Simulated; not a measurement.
# Cs2Gd2Hg2Se6, LDA: a self-consistent calculation at fixed positions

Program: an electronic-structure code (development build), plane waves with its own PAW datasets. The cell is strained, with displaced atoms. It was generated, and needn't be a real material.

## Input

Lengths are in Å, energies in eV and positions fractional. Keys for the starting density, mixing and convergence are left out.

```yaml
crystal:
  lattice:
    - [4.323448, -0.118918, 0.068763]
    - [2.382482, -7.950791, 0.031281]
    - [-0.178713, -0.004341, -11.359868]
  atoms:
    - { symbol: Cs, position: [0.763711, 0.532522, 0.763761] }
    - { symbol: Cs, position: [0.305301, 0.452072, 0.233557] }
    - { symbol: Gd, position: [0.986437, 0.998628, 0.992911] }
    - { symbol: Gd, position: [0.986408, 0.965693, 0.484646] }
    - { symbol: Hg, position: [0.514886, 0.098855, 0.734325] }
    - { symbol: Hg, position: [0.6129, 0.887379, 0.254105] }
    - { symbol: Se, position: [0.349466, 0.320714, 0.962518] }
    - { symbol: Se, position: [0.624363, 0.762082, 0.437227] }
    - { symbol: Se, position: [0.660478, 0.723284, 0.040291] }
    - { symbol: Se, position: [0.318743, 0.24819, 0.556647] }
    - { symbol: Se, position: [0.058119, 0.882281, 0.753971] }
    - { symbol: Se, position: [0.878462, 0.133341, 0.254477] }
kpoints:
  mp_grid: { grid: [5, 3, 2], shift: [0.5, 0.5, 0.5] }
magnetization:
  spin_polarized: false
scf:
  occupations: { method: fermi_dirac }
  lower_state_search: "off"
hamiltonian:
  pseudopotentials: { kind: paw }
  xc: lda
basis:
  ecutwfc: 420
```

## Result

- Free energy: -88606.2576 eV per cell, -7383.8548 eV per atom (its zero depends on the PAW datasets)
- Energy extrapolated to zero smearing: -88605.3500 eV per cell
- Valence electrons: 190
- k-points at the start of the run: 15
- Spin: not polarised

Electrons near each atom are the smooth valence density's integral over a sphere (radii in Å: Cs 1.40, Gd 1.40, Hg 1.40, Se 1.40). The spheres may overlap, only waves up to 11 Å⁻¹ are summed, and the values aren't ionic charges.

| Atom | Electrons |
|---|---|
| Cs 1 | 6.68 |
| Cs 2 | 6.70 |
| Gd 3 | 15.69 |
| Gd 4 | 15.83 |
| Hg 5 | 18.72 |
| Hg 6 | 18.72 |
| Se 7 | 14.82 |
| Se 8 | 15.26 |
| Se 9 | 14.89 |
| Se 10 | 15.04 |
| Se 11 | 15.08 |
| Se 12 | 15.02 |

Long-wave Fourier components of the smooth valence density, as its integral over the cell times exp(-iG·r), in electrons:

| h k l | d, Å | Re | Im |
|---|---|---|---|
| 0 0 1 | 11.356 | 0.47 | -1.77 |
| 0 1 0 | 7.882 | 60.3 | 4.23 |
| 0 1 1 | 6.482 | 3.17 | -0.90 |
| 0 1 -1 | 6.469 | -27.9 | -0.30 |
| 0 0 2 | 5.678 | 0.58 | 3.40 |
| 0 1 2 | 4.612 | -22.8 | 5.32 |
| 0 1 -2 | 4.602 | -3.33 | 1.02 |
| 1 1 0 | 4.224 | -15.2 | 18.9 |
| 1 0 0 | 4.106 | -9.76 | 16.0 |
| 1 1 -1 | 3.999 | 22.2 | 0.89 |
| 0 2 0 | 3.941 | -5.96 | 14.3 |
| 1 1 1 | 3.920 | -9.20 | 3.46 |
| 1 0 -1 | 3.900 | -24.0 | 0.01 |
| 1 0 1 | 3.824 | 26.3 | 4.09 |

This state isn't known to be the ground state.
